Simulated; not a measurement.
# S4SiInCd, PBE: a self-consistent calculation at fixed positions

Program: an electronic-structure code (development build), plane waves with its own PAW datasets. The cell is a known structure type with other elements put in, at an estimated volume. It was generated, and needn't be a real material.

## Input

Lengths are in Å, energies in eV and positions fractional. Keys for the starting density, mixing and convergence are left out.

```yaml
crystal:
  lattice:
    - [3.922976, 0.0, 0.0]
    - [-1.961488, 3.397397, 0.0]
    - [0.0, 0.0, 12.750924]
  atoms:
    - { symbol: S, position: [0.0, 0.0, 0.342] }
    - { symbol: S, position: [0.3333, 0.6667, 0.102] }
    - { symbol: Si, position: [0.3333, 0.6667, 0.286] }
    - { symbol: In, position: [0.3333, 0.6667, 0.804] }
    - { symbol: Cd, position: [0.0, 0.0, 0.537] }
    - { symbol: S, position: [0.6667, 0.3333, 0.923] }
    - { symbol: S, position: [0.3333, 0.6667, 0.611] }
kpoints:
  mp_grid: { grid: [5, 5, 2], shift: [0.0, 0.0, 0.5] }
magnetization:
  spin_polarized: false
scf:
  occupations: { method: fermi_dirac }
  lower_state_search: "off"
hamiltonian:
  pseudopotentials: { kind: paw }
  xc: pbe
basis:
  ecutwfc: 420
```

## Result

- Free energy: -18096.6369 eV per cell, -2585.2338 eV per atom (its zero depends on the PAW datasets)
- Energy extrapolated to zero smearing: -18096.5953 eV per cell
- Valence electrons: 61
- k-points at the start of the run: 15
- Spin: not polarised

Electrons near each atom are the smooth valence density's integral over a sphere (radii in Å: S 1.32, Si 1.40, In 1.40, Cd 1.40). The spheres may overlap, only waves up to 11 Å⁻¹ are summed, and the values aren't ionic charges.

| Atom | Electrons |
|---|---|
| S 1 | 5.40 |
| S 2 | 5.03 |
| Si 3 | 3.23 |
| In 4 | 11.36 |
| Cd 5 | 18.91 |
| S 6 | 5.05 |
| S 7 | 5.49 |

Long-wave Fourier components of the smooth valence density, as its integral over the cell times exp(-iG·r), in electrons:

| h k l | d, Å | Re | Im |
|---|---|---|---|
| 0 0 1 | 12.751 | -13.3 | 10.7 |
| 0 0 2 | 6.375 | 7.96 | -0.99 |
| 0 0 3 | 4.250 | -14.4 | 9.78 |
| 0 1 0 | 3.397 | 8.10 | 11.1 |
| 1 0 0 | 3.397 | 8.10 | -11.1 |
| 1 -1 0 | 3.397 | 8.09 | 11.1 |
| 0 1 1 | 3.283 | -22.4 | -3.45 |
| 0 1 -1 | 3.283 | -13.5 | 3.03 |
| 1 0 1 | 3.283 | -13.5 | -3.03 |
| 1 0 -1 | 3.283 | -22.4 | 3.45 |
| 1 -1 1 | 3.283 | -22.4 | -3.45 |
| 1 -1 -1 | 3.283 | -13.5 | 3.04 |
| 0 0 4 | 3.188 | 2.19 | -21.8 |
| 0 1 2 | 2.998 | 14.9 | -10.8 |

This state isn't known to be the ground state.
